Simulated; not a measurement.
# Sc4Au4, a composed functional: a self-consistent calculation at fixed positions

Program: an electronic-structure code (development build), plane waves with its own PAW datasets. The cell is disordered. It was generated, and needn't be a real material.

## Input

Lengths are in Å, energies in eV and positions fractional. Keys for the starting density, mixing and convergence are left out.

```yaml
crystal:
  lattice:
    - [5.622183, 0.343346, -0.682276]
    - [-0.210496, 5.312574, 0.678044]
    - [0.038685, -0.046537, 5.134617]
  atoms:
    - { symbol: Sc, position: [0.282228, 0.992748, 0.096344] }
    - { symbol: Sc, position: [0.804125, 0.211528, 0.181424] }
    - { symbol: Sc, position: [0.413833, 0.483988, 0.852674] }
    - { symbol: Sc, position: [0.916821, 0.429283, 0.667417] }
    - { symbol: Au, position: [0.263483, 0.408453, 0.34763] }
    - { symbol: Au, position: [0.861321, 0.881715, 0.834805] }
    - { symbol: Au, position: [0.455705, 0.027453, 0.623206] }
    - { symbol: Au, position: [0.676409, 0.698306, 0.237938] }
kpoints:
  mp_grid: { grid: [3, 4, 4], shift: [0.0, 0.0, 0.0] }
magnetization:
  spin_polarized: false
scf:
  occupations: { method: gaussian, width: 0.0883 }
  lower_state_search: "off"
hamiltonian:
  pseudopotentials: { kind: paw }
  xc: { exchange: rpbe, correlation: vwn5 }
basis:
  ecutwfc: 420
```

## Result

- Free energy: -61679.0583 eV per cell, -7709.8823 eV per atom (its zero depends on the PAW datasets)
- Energy extrapolated to zero smearing: -61679.0465 eV per cell
- Valence electrons: 120
- k-points at the start of the run: 26
- Spin: not polarised

Electrons near each atom are the smooth valence density's integral over a sphere (radii in Å: Sc 1.40, Au 1.40). The spheres may overlap, only waves up to 11 Å⁻¹ are summed, and the values aren't ionic charges.

| Atom | Electrons |
|---|---|
| Sc 1 | 9.76 |
| Sc 2 | 9.75 |
| Sc 3 | 9.79 |
| Sc 4 | 9.74 |
| Au 5 | 18.15 |
| Au 6 | 18.17 |
| Au 7 | 18.14 |
| Au 8 | 18.14 |

Long-wave Fourier components of the smooth valence density, as its integral over the cell times exp(-iG·r), in electrons:

| h k l | d, Å | Re | Im |
|---|---|---|---|
| 1 0 0 | 5.636 | -12.6 | 5.87 |
| 0 1 0 | 5.322 | 3.19 | 1.60 |
| 0 0 1 | 5.066 | 0.65 | -2.32 |
| 1 0 -1 | 4.003 | 10.6 | 5.32 |
| 0 1 1 | 3.908 | 5.17 | 25.1 |
| 1 1 0 | 3.908 | -23.2 | 5.08 |
| 1 -1 0 | 3.833 | 14.9 | 8.05 |
| 1 0 1 | 3.569 | 3.58 | 14.0 |
| 0 1 -1 | 3.469 | 9.50 | -4.46 |
| 1 -1 -1 | 3.330 | 4.21 | 8.09 |
| 1 1 1 | 3.105 | 5.87 | -0.18 |
| 1 1 -1 | 3.083 | 29.7 | -0.35 |
| 1 -1 1 | 2.841 | 21.7 | -11.9 |
| 2 0 0 | 2.818 | -14.3 | 26.3 |

This state isn't known to be the ground state.
